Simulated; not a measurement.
# Fe4P2O10, a composed functional: a self-consistent calculation at fixed positions

Program: an electronic-structure code (development build), plane waves with its own PAW datasets. The cell matches entry 1545074 of the Crystallography Open Database, at 1.032 times its volume per atom.

## Input

Lengths are in Å, energies in eV and positions fractional. Keys for the starting density, mixing and convergence are left out.

```yaml
crystal:
  lattice:
    - [0.0, 5.392208, 0.0]
    - [5.392208, 0.0, 0.0]
    - [2.696104, 2.696104, -6.29411]
  atoms:
    - { symbol: Fe, position: [0.5, 0.5, 0.0] }
    - { symbol: Fe, position: [0.5, 0.0, 0.5] }
    - { symbol: Fe, position: [0.0, 0.5, 0.0] }
    - { symbol: Fe, position: [0.5, 0.5, 0.5] }
    - { symbol: P, position: [0.875, 0.125, 0.75] }
    - { symbol: P, position: [0.125, 0.875, 0.25] }
    - { symbol: O, position: [0.3025, 0.8075, 0.385] }
    - { symbol: O, position: [0.8075, 0.8125, 0.885] }
    - { symbol: O, position: [0.8125, 0.8075, 0.385] }
    - { symbol: O, position: [0.8075, 0.3025, 0.885] }
    - { symbol: O, position: [0.6975, 0.1925, 0.615] }
    - { symbol: O, position: [0.1925, 0.6975, 0.115] }
    - { symbol: O, position: [0.1875, 0.1925, 0.615] }
    - { symbol: O, position: [0.1925, 0.1875, 0.115] }
    - { symbol: O, position: [0.625, 0.375, 0.25] }
    - { symbol: O, position: [0.375, 0.625, 0.75] }
kpoints:
  mp_grid: { grid: [4, 4, 3], shift: [0.5, 0.5, 0.0] }
magnetization:
  spin_polarized: false
scf:
  occupations: { method: fermi_dirac, width: 0.0348 }
  lower_state_search: "off"
hamiltonian:
  pseudopotentials: { kind: paw }
  xc: { exchange: b88, correlation: vwn5 }
basis:
  ecutwfc: 420
```

## Result

- Free energy: -25376.6210 eV per cell, -1586.0388 eV per atom (its zero depends on the PAW datasets)
- Energy extrapolated to zero smearing: -25376.5920 eV per cell
- Valence electrons: 134
- k-points at the start of the run: 16
- Spin: not polarised

Electrons near each atom are the smooth valence density's integral over a sphere (radii in Å: Fe 1.40, P 1.39, O 0.95). The spheres may overlap, only waves up to 11 Å⁻¹ are summed, and the values aren't ionic charges.

| Atom | Electrons |
|---|---|
| Fe 1 | 15.78 |
| Fe 2 | 15.78 |
| Fe 3 | 15.78 |
| Fe 4 | 15.78 |
| P 5 | 9.01 |
| P 6 | 9.01 |
| O 7 | 5.89 |
| O 8 | 5.89 |
| O 9 | 5.89 |
| O 10 | 5.89 |
| O 11 | 5.89 |
| O 12 | 5.89 |
| O 13 | 5.89 |
| O 14 | 5.89 |
| O 15 | 5.62 |
| O 16 | 5.62 |

Long-wave Fourier components of the smooth valence density, as its integral over the cell times exp(-iG·r), in electrons:

| h k l | d, Å | Re | Im |
|---|---|---|---|
| 0 1 0 | 4.957 | -22.6 | 0.00 |
| 0 1 1 | 4.957 | -22.6 | 0.00 |
| 1 0 0 | 4.957 | -22.6 | 0.00 |
| 1 0 1 | 4.957 | 22.6 | 0.00 |
| 0 1 2 | 3.312 | -36.1 | 0.00 |
| 0 1 -1 | 3.312 | -36.1 | 0.00 |
| 1 0 2 | 3.312 | -36.1 | 0.00 |
| 1 0 -1 | 3.312 | 36.1 | 0.00 |
| 1 1 0 | 3.261 | 13.7 | 0.00 |
| 1 1 2 | 3.261 | -13.7 | 0.00 |
| 1 -1 1 | 3.261 | -13.7 | 0.00 |
| 1 -1 -1 | 3.261 | 13.7 | 0.00 |
| 0 0 2 | 3.147 | 38.3 | 0.00 |
| 0 2 1 | 2.696 | 10.5 | 0.00 |

This state isn't known to be the ground state.
